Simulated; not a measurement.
# Co2Dy2Bi4, r2SCAN +U: a self-consistent calculation at fixed positions

Program: an electronic-structure code (development build), plane waves with its own PAW datasets. The cell is a known structure type with other elements put in, at an estimated volume. It was generated, and needn't be a real material.

## Input

Lengths are in Å, energies in eV and positions fractional. Keys for the starting density, mixing and convergence are left out.

```yaml
crystal:
  lattice:
    - [4.48244965, 0.0, 0.0]
    - [2.24122433, -9.11832246, 0.0]
    - [0.0, 0.0, -4.43074617]
  atoms:
    - { symbol: Co, position: [0.66, 0.68, 0.25], spin: 3.0 }
    - { symbol: Co, position: [0.34, 0.32, 0.75], spin: 3.0 }
    - { symbol: Dy, position: [0.102, 0.796, 0.75], spin: 5.0 }
    - { symbol: Dy, position: [0.898, 0.204, 0.25], spin: 5.0 }
    - { symbol: Bi, position: [0.473, 0.054, 0.75], spin: 0.0 }
    - { symbol: Bi, position: [0.527, 0.946, 0.25], spin: 0.0 }
    - { symbol: Bi, position: [0.252, 0.496, 0.25], spin: 0.0 }
    - { symbol: Bi, position: [0.748, 0.504, 0.75], spin: 0.0 }
kpoints:
  mp_grid: { grid: [4, 2, 4], shift: [0.5, 0.0, 0.0] }
magnetization:
  spin_polarized: true
scf:
  occupations: { method: fermi_dirac }
hamiltonian:
  pseudopotentials: { kind: paw }
  xc: r2scan
  hubbard:
    projectors: all-electron-ortho-atomic
    sites: [{ species: Co, l: d, u_eff: 6.71 }]
basis:
  ecutwfc: 500
```

## Result

- Free energy: -81135.9957 eV per cell, -10141.9995 eV per atom (its zero depends on the PAW datasets)
- Energy extrapolated to zero smearing: -81135.8645 eV per cell
- Valence electrons: 134
- k-points at the start of the run: 16 (the crystal's symmetry wasn't imposed)
- Spin: collinear
- Total spin moment of the cell: about 13.0 μB

Electrons near each atom are the smooth valence density's integral over a sphere (radii in Å: Co 1.39, Dy 1.40, Bi 1.40). The spheres may overlap, only waves up to 11 Å⁻¹ are summed, and the values aren't ionic charges. The spin moments are the program's own, from other spheres that don't overlap.

| Atom | Electrons | Spin moment, μB |
|---|---|---|
| Co 1 | 16.61 | 1.86 |
| Co 2 | 16.61 | 1.86 |
| Dy 3 | 17.85 | 4.48 |
| Dy 4 | 17.85 | 4.48 |
| Bi 5 | 13.56 | 0.00 |
| Bi 6 | 13.56 | 0.00 |
| Bi 7 | 13.06 | -0.02 |
| Bi 8 | 13.06 | -0.02 |

Long-wave Fourier components of the smooth valence density, as its integral over the cell times exp(-iG·r), in electrons:

| h k l | d, Å | Re | Im |
|---|---|---|---|
| 0 1 0 | 9.118 | -4.86 | 0.00 |
| 0 2 0 | 4.559 | -6.02 | 0.00 |
| 1 0 0 | 4.353 | -12.2 | 0.00 |
| 1 1 0 | 4.353 | -12.2 | 0.00 |
| 0 1 1 | 3.985 | 3.41 | 0.00 |
| 0 1 -1 | 3.985 | -3.41 | 0.00 |
| 1 -1 0 | 3.608 | 1.73 | 0.00 |
| 1 2 0 | 3.608 | 1.74 | 0.00 |
| 0 2 1 | 3.177 | -22.9 | 0.00 |
| 0 2 -1 | 3.177 | 22.9 | 0.00 |
| 1 0 1 | 3.105 | 23.5 | 0.00 |
| 1 0 -1 | 3.105 | -23.5 | 0.00 |
| 1 1 1 | 3.105 | -23.5 | 0.00 |
| 1 1 -1 | 3.105 | 23.5 | 0.00 |

This state isn't known to be the ground state. An open f shell has many self-consistent states, and a run often ends in a higher one.
